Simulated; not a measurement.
# Rh3V, r2SCAN: a self-consistent calculation at fixed positions

Program: an electronic-structure code (development build), plane waves with its own PAW datasets. The cell is a known structure type with other elements put in, at an estimated volume. It was generated, and needn't be a real material.

## Input

Lengths are in Å, energies in eV and positions fractional. Keys for the starting density, mixing and convergence are left out.

```yaml
crystal:
  lattice:
    - [0.0, 3.769584, 0.0]
    - [3.769584, 0.0, 0.0]
    - [1.884792, 1.884792, -3.844124]
  atoms:
    - { symbol: Rh, position: [0.75, 0.25, 0.5] }
    - { symbol: Rh, position: [0.25, 0.75, 0.5] }
    - { symbol: Rh, position: [0.5, 0.5, 0.0] }
    - { symbol: V, position: [0.0, 0.0, 0.0] }
kpoints:
  mp_grid: { grid: [5, 5, 5], shift: [0.0, 0.0, 0.5] }
magnetization:
  spin_polarized: false
scf:
  occupations: { method: fermi_dirac }
  lower_state_search: "off"
hamiltonian:
  pseudopotentials: { kind: paw }
  xc: r2scan
basis:
  ecutwfc: 500
```

## Result

- Free energy: -22164.2269 eV per cell, -5541.0567 eV per atom (its zero depends on the PAW datasets)
- Energy extrapolated to zero smearing: -22164.1573 eV per cell
- Valence electrons: 64
- k-points at the start of the run: 18
- Spin: not polarised

Electrons near each atom are the smooth valence density's integral over a sphere (radii in Å: Rh 1.40, V 1.40). The spheres may overlap, only waves up to 11 Å⁻¹ are summed, and the values aren't ionic charges.

| Atom | Electrons |
|---|---|
| Rh 1 | 16.52 |
| Rh 2 | 16.52 |
| Rh 3 | 16.50 |
| V 4 | 12.33 |

Long-wave Fourier components of the smooth valence density, as the integral over the cell of the density times exp(-iG·r), in electrons:

| h k l | d, Å | Re | Im |
|---|---|---|---|
| 0 0 1 | 3.844 | -3.05 | 0.00 |
| 0 1 0 | 3.385 | -2.72 | 0.00 |
| 0 1 1 | 3.385 | -2.72 | 0.00 |
| 1 0 0 | 3.385 | -2.72 | 0.00 |
| 1 0 1 | 3.385 | -2.72 | 0.00 |
| 1 1 1 | 2.666 | -2.03 | 0.00 |
| 1 -1 0 | 2.666 | -2.03 | 0.00 |
| 1 1 0 | 2.190 | 28.9 | 0.00 |
| 1 1 2 | 2.190 | 28.9 | 0.00 |
| 1 -1 1 | 2.190 | 28.9 | 0.00 |
| 1 -1 -1 | 2.190 | 28.9 | 0.00 |
| 0 1 2 | 2.119 | -1.26 | 0.00 |
| 0 1 -1 | 2.119 | -1.26 | 0.00 |
| 1 0 2 | 2.119 | -1.26 | 0.00 |

This state isn't known to be the ground state.
